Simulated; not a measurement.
# VKF3, PBE: a self-consistent calculation at fixed positions

Program: an electronic-structure code (development build), plane waves with its own PAW datasets. The cell is a known structure type with other elements put in, at an estimated volume. It was generated, and needn't be a real material.

## Input

Lengths are in Å, energies in eV and positions fractional. Keys for the starting density, mixing and convergence are left out.

```yaml
crystal:
  lattice:
    - [4.14749345, 0.0, 0.0]
    - [0.0, 4.14749345, 0.0]
    - [0.0, 0.0, 4.14749345]
  atoms:
    - { symbol: V, position: [0.0, 0.0, 0.0] }
    - { symbol: K, position: [0.5, 0.5, 0.5] }
    - { symbol: F, position: [0.5, 0.0, 0.0] }
    - { symbol: F, position: [0.0, 0.5, 0.0] }
    - { symbol: F, position: [0.0, 0.0, 0.5] }
kpoints:
  mp_grid: { grid: [4, 4, 4], shift: [0.5, 0.5, 0.5] }
magnetization:
  spin_polarized: false
scf:
  occupations: { method: fermi_dirac }
  lower_state_search: "off"
hamiltonian:
  pseudopotentials: { kind: paw }
  xc: pbe
basis:
  ecutwfc: 420
```

## Result

- Free energy: -6878.6926 eV per cell, -1375.7385 eV per atom (its zero depends on the PAW datasets)
- Energy extrapolated to zero smearing: -6878.5720 eV per cell
- Valence electrons: 43
- k-points at the start of the run: 4
- Spin: not polarised

Electrons near each atom are the smooth valence density's integral over a sphere (radii in Å: V 1.40, K 1.40, F 0.96). The spheres may overlap, only waves up to 11 Å⁻¹ are summed, and the values aren't ionic charges.

| Atom | Electrons |
|---|---|
| V 1 | 12.34 |
| K 2 | 7.84 |
| F 3 | 6.72 |
| F 4 | 6.72 |
| F 5 | 6.72 |

Long-wave Fourier components of the smooth valence density, as its integral over the cell times exp(-iG·r), in electrons:

| h k l | d, Å | Re | Im |
|---|---|---|---|
| 0 0 1 | 4.147 | 9.85 | 0.00 |
| 0 1 0 | 4.147 | 9.85 | 0.00 |
| 1 0 0 | 4.147 | 9.85 | 0.00 |
| 0 1 1 | 2.933 | 7.75 | 0.00 |
| 0 1 -1 | 2.933 | 7.75 | 0.00 |
| 1 0 1 | 2.933 | 7.75 | 0.00 |
| 1 0 -1 | 2.933 | 7.75 | 0.00 |
| 1 1 0 | 2.933 | 7.75 | 0.00 |
| 1 -1 0 | 2.933 | 7.75 | 0.00 |
| 1 1 1 | 2.395 | -11.1 | 0.00 |
| 1 1 -1 | 2.395 | -11.1 | 0.00 |
| 1 -1 1 | 2.395 | -11.1 | 0.00 |
| 1 -1 -1 | 2.395 | -11.1 | 0.00 |
| 0 0 2 | 2.074 | 21.6 | 0.00 |

This state isn't known to be the ground state.
